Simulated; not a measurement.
# Y2O4Cu2, r2SCAN +U: a self-consistent calculation at fixed positions

Program: an electronic-structure code (development build), plane waves with its own PAW datasets. The cell is strained, with displaced atoms. It was generated, and needn't be a real material.

## Input

Lengths are in Å, energies in eV and positions fractional. Keys for the starting density, mixing and convergence are left out.

```yaml
crystal:
  lattice:
    - [1.825584, 3.146399, -0.026059]
    - [-1.771541, 3.115198, 0.055162]
    - [-0.261724, 0.054143, 11.313068]
  atoms:
    - { symbol: "Y", position: [0.010799, 0.984355, 0.015245] }
    - { symbol: "Y", position: [0.035738, 0.970195, 0.512528] }
    - { symbol: O, position: [0.43174, 0.270738, 0.090996] }
    - { symbol: O, position: [0.602385, 0.645764, 0.605314] }
    - { symbol: O, position: [0.332191, 0.360835, 0.416204] }
    - { symbol: O, position: [0.695479, 0.647366, 0.902637] }
    - { symbol: Cu, position: [0.296359, 0.396727, 0.258324] }
    - { symbol: Cu, position: [0.672937, 0.625631, 0.767918] }
kpoints:
  mp_grid: { grid: [6, 6, 2], shift: [0.0, 0.0, 0.0] }
magnetization:
  spin_polarized: false
scf:
  occupations: { method: fermi_dirac, width: 0.0653 }
hamiltonian:
  pseudopotentials: { kind: paw }
  xc: r2scan
  hubbard:
    projectors: all-electron-ortho-atomic
    sites: [{ species: Cu, l: d, u: 2.21, j: 0.47 }]
basis:
  ecutwfc: 500
```

## Result

- Free energy: -23263.7777 eV per cell, -2907.9722 eV per atom (its zero depends on the PAW datasets)
- Energy extrapolated to zero smearing: -23263.7777 eV per cell
- Valence electrons: 84
- k-points at the start of the run: 40
- Spin: not polarised

Electrons near each atom are the smooth valence density's integral over a sphere (radii in Å: Y 1.40, O 0.95, Cu 1.40). The spheres may overlap, only waves up to 11 Å⁻¹ are summed, and the values aren't ionic charges.

| Atom | Electrons |
|---|---|
| Y 1 | 8.98 |
| Y 2 | 8.99 |
| O 3 | 5.77 |
| O 4 | 5.78 |
| O 5 | 5.75 |
| O 6 | 5.97 |
| Cu 7 | 18.88 |
| Cu 8 | 20.10 |

Eigenvalues of the Hubbard occupation matrices (for one spin):

- Cu 7 3d: 0.87 0.99 0.99 1.00 1.00
- Cu 8 3d: 0.83 0.99 0.99 1.00 1.00

Long-wave Fourier components of the smooth valence density, as the integral over the cell of the density times exp(-iG·r), in electrons:

| h k l | d, Å | Re | Im |
|---|---|---|---|
| 0 0 1 | 11.304 | 1.13 | 0.66 |
| 0 0 2 | 5.652 | -9.25 | 2.45 |
| 0 0 3 | 3.768 | -2.85 | -0.18 |
| 1 0 0 | 3.141 | -12.3 | -1.49 |
| 1 1 0 | 3.130 | -4.20 | 0.01 |
| 0 1 0 | 3.093 | -20.6 | 2.30 |
| 1 0 -1 | 3.054 | 33.7 | 8.65 |
| 1 1 1 | 3.025 | 34.9 | -0.66 |
| 0 1 1 | 3.018 | -26.1 | 0.31 |
| 1 1 -1 | 3.009 | -39.1 | -2.22 |
| 1 0 1 | 2.999 | -34.1 | 3.78 |
| 0 1 -1 | 2.950 | 28.8 | 0.66 |
| 0 0 4 | 2.826 | 23.8 | -11.4 |
| 1 0 -2 | 2.787 | 17.0 | -0.90 |

This state isn't known to be the ground state.
